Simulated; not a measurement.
# BaAlGeH, r2SCAN: a self-consistent calculation at fixed positions

Program: an electronic-structure code (development build), plane waves with its own PAW datasets. The cell is strained, with displaced atoms. It was generated, and needn't be a real material.

## Input

Lengths are in Å, energies in eV and positions fractional. Keys for the starting density, mixing and convergence are left out.

```yaml
crystal:
  lattice:
    - [2.13169, 3.726003, -0.00829]
    - [-2.161886, 3.743437, 0.000658]
    - [-0.010742, -0.00529, 5.155897]
  atoms:
    - { symbol: Ba, position: [0.998107, 0.991022, 0.00115] }
    - { symbol: Al, position: [0.673107, 0.667011, 0.538116] }
    - { symbol: Ge, position: [0.335185, 0.337922, 0.451742] }
    - { symbol: H, position: [0.663018, 0.652759, 0.869474] }
kpoints:
  mp_grid: { grid: [5, 5, 4], shift: [0.5, 0.0, 0.5] }
magnetization:
  spin_polarized: false
scf:
  occupations: { method: fermi_dirac, width: 0.0678 }
  lower_state_search: "off"
hamiltonian:
  pseudopotentials: { kind: paw }
  xc: r2scan
basis:
  ecutwfc: 500
```

## Result

- Free energy: -10826.2540 eV per cell, -2706.5635 eV per atom (its zero depends on the PAW datasets)
- Energy extrapolated to zero smearing: -10826.2540 eV per cell
- Valence electrons: 28
- k-points at the start of the run: 50
- Spin: not polarised

Electrons near each atom are the smooth valence density's integral over a sphere (radii in Å: Ba 1.40, Al 1.40, Ge 1.40, H 0.66). The spheres may overlap, only waves up to 11 Å⁻¹ are summed, and the values aren't ionic charges.

| Atom | Electrons |
|---|---|
| Ba 1 | 7.40 |
| Al 2 | 2.24 |
| Ge 3 | 13.13 |
| H 4 | 0.71 |

Long-wave Fourier components of the smooth valence density, as its integral over the cell times exp(-iG·r), in electrons:

| h k l | d, Å | Re | Im |
|---|---|---|---|
| 0 0 1 | 5.156 | -6.09 | -2.62 |
| 0 1 0 | 3.735 | -1.98 | -7.52 |
| 1 1 0 | 3.735 | -1.22 | 8.44 |
| 1 0 0 | 3.709 | -1.74 | -7.77 |
| 0 1 1 | 3.029 | 5.23 | 9.28 |
| 1 1 -1 | 3.027 | 4.62 | -9.14 |
| 1 1 1 | 3.022 | 11.1 | -7.06 |
| 0 1 -1 | 3.021 | 11.4 | 7.02 |
| 1 0 -1 | 3.018 | 11.3 | 6.96 |
| 1 0 1 | 3.004 | 5.00 | 9.17 |
| 0 0 2 | 2.578 | 9.71 | 5.58 |
| 1 2 0 | 2.161 | 9.50 | -0.25 |
| 1 -1 0 | 2.147 | 9.45 | 0.04 |
| 2 1 0 | 2.146 | 9.43 | -0.21 |

This state isn't known to be the ground state.
